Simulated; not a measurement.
# GeAg2, PBE: a self-consistent calculation at fixed positions

Program: an electronic-structure code (development build), plane waves with its own PAW datasets. The system is an isolated atom, molecule or cluster in a periodic box.

## Input

Lengths are in Å, energies in eV and positions fractional. Keys for the starting density, mixing and convergence are left out.

```yaml
crystal:
  lattice:
    - [15.149699, 0.0, 0.0]
    - [0.0, 15.149699, 0.0]
    - [0.0, 0.0, 15.149699]
  atoms:
    - { symbol: Ge, position: [0.5, 0.5, 0.5] }
    - { symbol: Ag, position: [0.5, 0.64075946, 0.414579292] }
    - { symbol: Ag, position: [0.5, 0.35924054, 0.414579292] }
kpoints:
  mp_grid: { grid: [1, 1, 1], shift: [0.0, 0.0, 0.0] }
magnetization:
  spin_polarized: false
scf:
  occupations: { method: gaussian, width: 0.0628 }
  lower_state_search: "off"
hamiltonian:
  pseudopotentials: { kind: paw }
  xc: pbe
basis:
  ecutwfc: 420
```

## Result

- Free energy: -19471.1896 eV per cell, -6490.3965 eV per atom (its zero depends on the PAW datasets)
- Energy extrapolated to zero smearing: -19471.1896 eV per cell
- Valence electrons: 52
- k-points at the start of the run: 1
- Spin: not polarised

Electrons near each atom are the smooth valence density's integral over a sphere (radii in Å: Ge 1.40, Ag 1.40). The spheres may overlap, only waves up to 11 Å⁻¹ are summed, and the values aren't ionic charges.

| Atom | Electrons |
|---|---|
| Ge 1 | 12.58 |
| Ag 2 | 17.95 |
| Ag 3 | 17.95 |

Long-wave Fourier components of the smooth valence density, as its integral over the cell times exp(-iG·r), in electrons:

| h k l | d, Å | Re | Im |
|---|---|---|---|
| 0 0 1 | 15.150 | -45.7 | -19.1 |
| 0 1 0 | 15.150 | -37.5 | 0.00 |
| 1 0 0 | 15.150 | -51.0 | 0.00 |
| 0 1 1 | 10.713 | 33.4 | 11.9 |
| 0 1 -1 | 10.713 | 33.4 | -11.9 |
| 1 0 1 | 10.713 | 44.9 | 18.7 |
| 1 0 -1 | 10.713 | 44.9 | -18.7 |
| 1 1 0 | 10.713 | 36.8 | 0.00 |
| 1 -1 0 | 10.713 | 36.8 | 0.00 |
| 1 1 1 | 8.747 | -32.8 | -11.7 |
| 1 1 -1 | 8.747 | -32.8 | 11.7 |
| 1 -1 1 | 8.747 | -32.8 | -11.7 |
| 1 -1 -1 | 8.747 | -32.8 | 11.7 |
| 0 0 2 | 7.575 | 29.7 | 31.0 |

This state isn't known to be the ground state.
